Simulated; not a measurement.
# CaPd5, PBE with spin-orbit coupling: a self-consistent calculation at fixed positions

Program: an electronic-structure code (development build), plane waves with its own PAW datasets. The cell matches entry 1527060 of the Crystallography Open Database, at 1.034 times its volume per atom.

## Input

Lengths are in Å, energies in eV and positions fractional. Keys for the starting density, mixing and convergence are left out.

```yaml
crystal:
  lattice:
    - [2.602507, 4.507672, 0.0]
    - [-2.602507, 4.507672, 0.0]
    - [0.0, 0.0, 4.271611]
  atoms:
    - { symbol: Ca, position: [0.0, 0.0, 0.0] }
    - { symbol: Pd, position: [0.5, 0.5, 0.5] }
    - { symbol: Pd, position: [0.5, 0.0, 0.5] }
    - { symbol: Pd, position: [0.0, 0.5, 0.5] }
    - { symbol: Pd, position: [0.3333, 0.3334, 0.0] }
    - { symbol: Pd, position: [0.6666, 0.6667, 0.0] }
kpoints:
  mp_grid: { grid: [4, 4, 4], shift: [0.0, 0.0, 0.5] }
magnetization:
  noncollinear: true
  spin_orbit: true
scf:
  occupations: { method: fermi_dirac }
hamiltonian:
  pseudopotentials: { kind: paw_fr }
  xc: pbe
basis:
  ecutwfc: 420
```

## Result

- Free energy: -36693.2044 eV per cell, -6115.5341 eV per atom (its zero depends on the PAW datasets)
- Energy extrapolated to zero smearing: -36693.1148 eV per cell
- Valence electrons: 100
- k-points at the start of the run: 14
- Spin: spinor wavefunctions, with every site's spin moment under 0.01 μB

Electrons near each atom are the smooth valence density's integral over a sphere (radii in Å: Ca 1.40, Pd 1.40). The spheres may overlap, only waves up to 11 Å⁻¹ are summed, and the values aren't ionic charges.

| Atom | Electrons |
|---|---|
| Ca 1 | 8.48 |
| Pd 2 | 17.55 |
| Pd 3 | 17.54 |
| Pd 4 | 17.54 |
| Pd 5 | 17.49 |
| Pd 6 | 17.49 |

Long-wave Fourier components of the smooth valence density, as its integral over the cell times exp(-iG·r), in electrons:

| h k l | d, Å | Re | Im |
|---|---|---|---|
| 0 1 0 | 4.508 | -22.0 | 0.00 |
| 1 0 0 | 4.508 | -22.0 | 0.00 |
| 1 1 0 | 4.508 | -22.0 | 0.00 |
| 0 0 1 | 4.272 | -7.14 | 0.00 |
| 0 1 1 | 3.101 | 5.72 | 0.00 |
| 0 1 -1 | 3.101 | 5.72 | 0.00 |
| 1 0 1 | 3.101 | 5.72 | 0.00 |
| 1 0 -1 | 3.101 | 5.72 | 0.00 |
| 1 1 1 | 3.101 | 5.73 | 0.00 |
| 1 1 -1 | 3.101 | 5.73 | 0.00 |
| 1 -1 0 | 2.603 | 15.0 | 0.01 |
| 1 2 0 | 2.603 | 15.0 | -0.01 |
| 2 1 0 | 2.603 | 15.0 | 0.01 |
| 0 2 0 | 2.254 | 21.6 | 0.01 |

This state isn't known to be the ground state.
